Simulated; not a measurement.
# Ni2Sn2Ti2, LDA: a self-consistent calculation at fixed positions

Program: an electronic-structure code (development build), plane waves with its own PAW datasets. The cell is strained, with displaced atoms. It was generated, and needn't be a real material.

## Input

Lengths are in Å, energies in eV and positions fractional. Keys for the starting density, mixing and convergence are left out.

```yaml
crystal:
  lattice:
    - [-5.892918, 3.158488, 2.808338]
    - [2.952245, -0.091658, 2.911568]
    - [2.82048, 2.866422, 0.040107]
  atoms:
    - { symbol: Ni, position: [0.260014, 0.733259, 0.7812] }
    - { symbol: Ni, position: [0.740118, 0.228142, 0.248489] }
    - { symbol: Sn, position: [0.128678, 0.422031, 0.346067] }
    - { symbol: Sn, position: [0.615556, 0.845527, 0.90152] }
    - { symbol: Ti, position: [0.011389, 0.974922, 0.997644] }
    - { symbol: Ti, position: [0.498807, 0.466554, 0.520975] }
kpoints:
  mp_grid: { grid: [3, 5, 5], shift: [0.0, 0.0, 0.0] }
magnetization:
  spin_polarized: false
scf:
  occupations: { method: fermi_dirac }
  lower_state_search: "off"
hamiltonian:
  pseudopotentials: { kind: paw }
  xc: lda
basis:
  ecutwfc: 420
```

## Result

- Free energy: -28204.6960 eV per cell, -4700.7827 eV per atom (its zero depends on the PAW datasets)
- Energy extrapolated to zero smearing: -28204.6317 eV per cell
- Valence electrons: 88
- k-points at the start of the run: 38
- Spin: not polarised

Electrons near each atom are the smooth valence density's integral over a sphere (radii in Å: Ni 1.38, Sn 1.40, Ti 1.40). The spheres may overlap, only waves up to 11 Å⁻¹ are summed, and the values aren't ionic charges.

| Atom | Electrons |
|---|---|
| Ni 1 | 18.00 |
| Ni 2 | 17.79 |
| Sn 3 | 13.04 |
| Sn 4 | 13.01 |
| Ti 5 | 11.11 |
| Ti 6 | 11.16 |

Long-wave Fourier components of the smooth valence density, as the integral over the cell of the density times exp(-iG·r), in electrons:

| h k l | d, Å | Re | Im |
|---|---|---|---|
| 1 0 0 | 6.829 | -2.87 | -1.58 |
| 0 1 0 | 3.520 | -2.45 | 2.96 |
| 0 0 1 | 3.479 | 5.33 | -1.33 |
| 1 -1 -1 | 3.476 | -1.54 | -1.65 |
| 1 -1 0 | 3.465 | -14.4 | 18.0 |
| 2 0 0 | 3.414 | -12.1 | -19.1 |
| 0 1 1 | 3.326 | -11.9 | 18.9 |
| 1 0 -1 | 3.264 | -13.0 | 14.8 |
| 1 0 1 | 2.958 | 24.9 | -4.23 |
| 2 -1 -1 | 2.911 | 24.8 | -4.79 |
| 1 1 0 | 2.875 | 25.1 | 5.89 |
| 2 -1 0 | 2.787 | 0.78 | 0.46 |
| 1 1 1 | 2.664 | 5.75 | -0.89 |
| 2 0 -1 | 2.600 | 3.18 | -4.39 |

This state isn't known to be the ground state. Spin polarisation was switched off, and a magnetic state may lie much lower.
